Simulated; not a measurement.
# N6FeC6Rh3, a composed functional: a self-consistent calculation at fixed positions

Program: an electronic-structure code (development build), plane waves with its own PAW datasets. The cell is a known structure type with other elements put in, at an estimated volume. It was generated, and needn't be a real material.

## Input

Lengths are in Å, energies in eV and positions fractional. Keys for the starting density, mixing and convergence are left out.

```yaml
crystal:
  lattice:
    - [6.467715, 0.0, 0.0]
    - [-3.233857, 5.601209, 0.0]
    - [0.0, 0.0, 7.240313]
  atoms:
    - { symbol: "N", position: [0.34271, 0.0, 0.26911] }
    - { symbol: "N", position: [0.0, 0.34271, 0.26911] }
    - { symbol: "N", position: [0.65729, 0.65729, 0.26911] }
    - { symbol: "N", position: [0.0, 0.65729, 0.73089] }
    - { symbol: "N", position: [0.65729, 0.0, 0.73089] }
    - { symbol: "N", position: [0.34271, 0.34271, 0.73089] }
    - { symbol: Fe, position: [0.0, 0.0, 0.0] }
    - { symbol: C, position: [0.22468, 0.0, 0.15765] }
    - { symbol: C, position: [0.0, 0.22468, 0.15765] }
    - { symbol: C, position: [0.77532, 0.77532, 0.15765] }
    - { symbol: C, position: [0.0, 0.77532, 0.84235] }
    - { symbol: C, position: [0.77532, 0.0, 0.84235] }
    - { symbol: C, position: [0.22468, 0.22468, 0.84235] }
    - { symbol: Rh, position: [0.5, 0.0, 0.5] }
    - { symbol: Rh, position: [0.0, 0.5, 0.5] }
    - { symbol: Rh, position: [0.5, 0.5, 0.5] }
kpoints:
  mp_grid: { grid: [3, 3, 3], shift: [0.0, 0.0, 0.5] }
magnetization:
  spin_polarized: false
scf:
  occupations: { method: fermi_dirac }
  lower_state_search: "off"
hamiltonian:
  pseudopotentials: { kind: paw }
  xc: { exchange: r2scan, correlation: pbe }
basis:
  ecutwfc: 500
```

## Result

- Free energy: -27537.1398 eV per cell, -1721.0712 eV per atom (its zero depends on the PAW datasets)
- Energy extrapolated to zero smearing: -27536.8888 eV per cell
- Valence electrons: 121
- k-points at the start of the run: 7
- Spin: not polarised

Electrons near each atom are the smooth valence density's integral over a sphere (radii in Å: N 1.02, Fe 1.40, C 1.06, Rh 1.40). The spheres may overlap, only waves up to 11 Å⁻¹ are summed, and the values aren't ionic charges.

| Atom | Electrons |
|---|---|
| N 1 | 5.58 |
| N 2 | 5.58 |
| N 3 | 5.58 |
| N 4 | 5.58 |
| N 5 | 5.58 |
| N 6 | 5.58 |
| Fe 7 | 17.92 |
| C 8 | 4.91 |
| C 9 | 4.91 |
| C 10 | 4.91 |
| C 11 | 4.91 |
| C 12 | 4.91 |
| C 13 | 4.91 |
| Rh 14 | 16.16 |
| Rh 15 | 16.16 |
| Rh 16 | 16.16 |

Long-wave Fourier components of the smooth valence density, as its integral over the cell times exp(-iG·r), in electrons:

| h k l | d, Å | Re | Im |
|---|---|---|---|
| 0 0 1 | 7.240 | -22.9 | 0.00 |
| 0 1 0 | 5.601 | 7.67 | 0.00 |
| 1 0 0 | 5.601 | 7.67 | 0.00 |
| 1 -1 0 | 5.601 | 7.67 | 0.00 |
| 0 1 1 | 4.430 | 31.5 | 0.00 |
| 0 1 -1 | 4.430 | 31.5 | 0.00 |
| 1 0 1 | 4.430 | 31.5 | 0.00 |
| 1 0 -1 | 4.430 | 31.5 | 0.00 |
| 1 -1 1 | 4.430 | 31.5 | 0.00 |
| 1 -1 -1 | 4.430 | 31.5 | 0.00 |
| 0 0 2 | 3.620 | 20.3 | 0.00 |
| 1 1 0 | 3.234 | -12.9 | 0.00 |
| 2 -1 0 | 3.234 | -12.9 | 0.00 |
| 1 -2 0 | 3.234 | -12.9 | 0.00 |

This state isn't known to be the ground state.
